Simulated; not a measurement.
# Ag3Fe3Sm6, a composed functional: a self-consistent calculation at fixed positions

Program: an electronic-structure code (development build), plane waves with its own PAW datasets. The cell is a known structure type with other elements put in, at an estimated volume. It was generated, and needn't be a real material.

## Input

Lengths are in Å, energies in eV and positions fractional. Keys for the starting density, mixing and convergence are left out.

```yaml
crystal:
  lattice:
    - [3.756943, 6.507213, 0.0]
    - [-3.756943, 6.507213, 0.0]
    - [0.0, 0.0, 5.625528]
  atoms:
    - { symbol: Ag, position: [0.0, 0.0, 0.0] }
    - { symbol: Fe, position: [0.5, 0.5, 0.5] }
    - { symbol: Fe, position: [0.0, 0.5, 0.5] }
    - { symbol: Fe, position: [0.5, 0.0, 0.5] }
    - { symbol: Sm, position: [0.1667, 0.6666, 0.75] }
    - { symbol: Sm, position: [0.1667, 0.1667, 0.75] }
    - { symbol: Sm, position: [0.6666, 0.1667, 0.75] }
    - { symbol: Sm, position: [0.8333, 0.3334, 0.25] }
    - { symbol: Sm, position: [0.3334, 0.8333, 0.25] }
    - { symbol: Sm, position: [0.8333, 0.8333, 0.25] }
    - { symbol: Ag, position: [0.3333, 0.3334, 0.25] }
    - { symbol: Ag, position: [0.6667, 0.6666, 0.75] }
kpoints:
  mp_grid: { grid: [3, 3, 3], shift: [0.0, 0.0, 0.0] }
magnetization:
  spin_polarized: false
scf:
  occupations: { method: fermi_dirac, width: 0.0266 }
  lower_state_search: "off"
hamiltonian:
  pseudopotentials: { kind: paw }
  xc: { exchange: slater, correlation: none }
basis:
  ecutwfc: 420
```

## Result

- Free energy: -82343.6605 eV per cell, -6861.9717 eV per atom (its zero depends on the PAW datasets)
- Energy extrapolated to zero smearing: -82343.3952 eV per cell
- Valence electrons: 201
- k-points at the start of the run: 10
- Spin: not polarised

Electrons near each atom are the smooth valence density's integral over a sphere (radii in Å: Ag 1.40, Fe 1.40, Sm 1.40). The spheres may overlap, only waves up to 11 Å⁻¹ are summed, and the values aren't ionic charges.

| Atom | Electrons |
|---|---|
| Ag 1 | 18.80 |
| Fe 2 | 15.89 |
| Fe 3 | 15.89 |
| Fe 4 | 15.89 |
| Sm 5 | 13.92 |
| Sm 6 | 13.92 |
| Sm 7 | 13.92 |
| Sm 8 | 13.92 |
| Sm 9 | 13.92 |
| Sm 10 | 13.92 |
| Ag 11 | 18.07 |
| Ag 12 | 18.07 |

Long-wave Fourier components of the smooth valence density, as its integral over the cell times exp(-iG·r), in electrons:

| h k l | d, Å | Re | Im |
|---|---|---|---|
| 0 1 0 | 6.507 | -1.20 | 0.00 |
| 1 1 0 | 6.507 | -1.18 | 0.00 |
| 1 0 0 | 6.507 | -1.18 | 0.00 |
| 0 0 1 | 5.625 | -26.7 | 0.00 |
| 0 1 1 | 4.256 | 21.8 | 0.00 |
| 0 1 -1 | 4.256 | 35.6 | 0.00 |
| 1 0 1 | 4.256 | 21.8 | 0.00 |
| 1 0 -1 | 4.256 | 35.6 | 0.00 |
| 1 1 1 | 4.256 | 35.6 | 0.00 |
| 1 1 -1 | 4.256 | 21.8 | 0.00 |
| 1 2 0 | 3.757 | 9.62 | 0.00 |
| 1 -1 0 | 3.757 | 9.62 | 0.00 |
| 2 1 0 | 3.757 | 9.63 | 0.00 |
| 0 2 0 | 3.254 | 8.19 | 0.00 |

This state isn't known to be the ground state.
